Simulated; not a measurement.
# In2TbRu, PBE: a self-consistent calculation at fixed positions

Program: an electronic-structure code (development build), plane waves with its own PAW datasets. The cell is a known structure type with other elements put in, then strained and with its atoms displaced. It was generated, and needn't be a real material.

## Input

Lengths are in Å, energies in eV and positions fractional. Keys for the starting density, mixing and convergence are left out.

```yaml
crystal:
  lattice:
    - [-0.049967, 3.46265, 3.441111]
    - [3.483518, -0.022279, 3.413422]
    - [3.438976, 3.39042, 0.022263]
  atoms:
    - { symbol: In, position: [0.264592, 0.256127, 0.25032] }
    - { symbol: In, position: [0.742176, 0.743748, 0.738856] }
    - { symbol: Tb, position: [0.0183, 0.012787, 0.987471] }
    - { symbol: Ru, position: [0.500984, 0.496349, 0.494136] }
kpoints:
  mp_grid: { grid: [5, 5, 5], shift: [0.0, 0.5, 0.5] }
magnetization:
  spin_polarized: false
scf:
  occupations: { method: fermi_dirac }
  lower_state_search: "off"
hamiltonian:
  pseudopotentials: { kind: paw }
  xc: pbe
basis:
  ecutwfc: 420
```

## Result

- Free energy: -27013.6102 eV per cell, -6753.4026 eV per atom (its zero depends on the PAW datasets)
- Energy extrapolated to zero smearing: -27013.1930 eV per cell
- Valence electrons: 61
- k-points at the start of the run: 63
- Spin: not polarised

Electrons near each atom are the smooth valence density's integral over a sphere (radii in Å: In 1.40, Tb 1.40, Ru 1.40). The spheres may overlap, only waves up to 11 Å⁻¹ are summed, and the values aren't ionic charges.

| Atom | Electrons |
|---|---|
| In 1 | 11.62 |
| In 2 | 11.62 |
| Tb 3 | 17.03 |
| Ru 4 | 14.90 |

Long-wave Fourier components of the smooth valence density, as its integral over the cell times exp(-iG·r), in electrons:

| h k l | d, Å | Re | Im |
|---|---|---|---|
| 1 0 0 | 4.037 | 0.63 | -1.53 |
| 0 1 0 | 3.993 | 1.26 | -1.41 |
| 1 1 1 | 3.961 | 4.62 | -2.25 |
| 0 0 1 | 3.926 | 1.31 | 0.64 |
| 0 1 1 | 3.485 | 6.86 | 0.05 |
| 1 0 1 | 3.436 | 6.84 | -0.35 |
| 1 1 0 | 3.416 | 6.58 | -1.96 |
| 1 -1 0 | 2.481 | 30.1 | -0.84 |
| 1 0 -1 | 2.441 | 29.4 | -2.87 |
| 2 1 1 | 2.440 | 29.0 | -1.95 |
| 1 2 1 | 2.438 | 29.1 | -1.14 |
| 1 1 2 | 2.414 | 28.9 | 0.88 |
| 0 1 -1 | 2.405 | 29.0 | -2.01 |
| 1 -1 -1 | 2.115 | 1.93 | -0.52 |

This state isn't known to be the ground state.
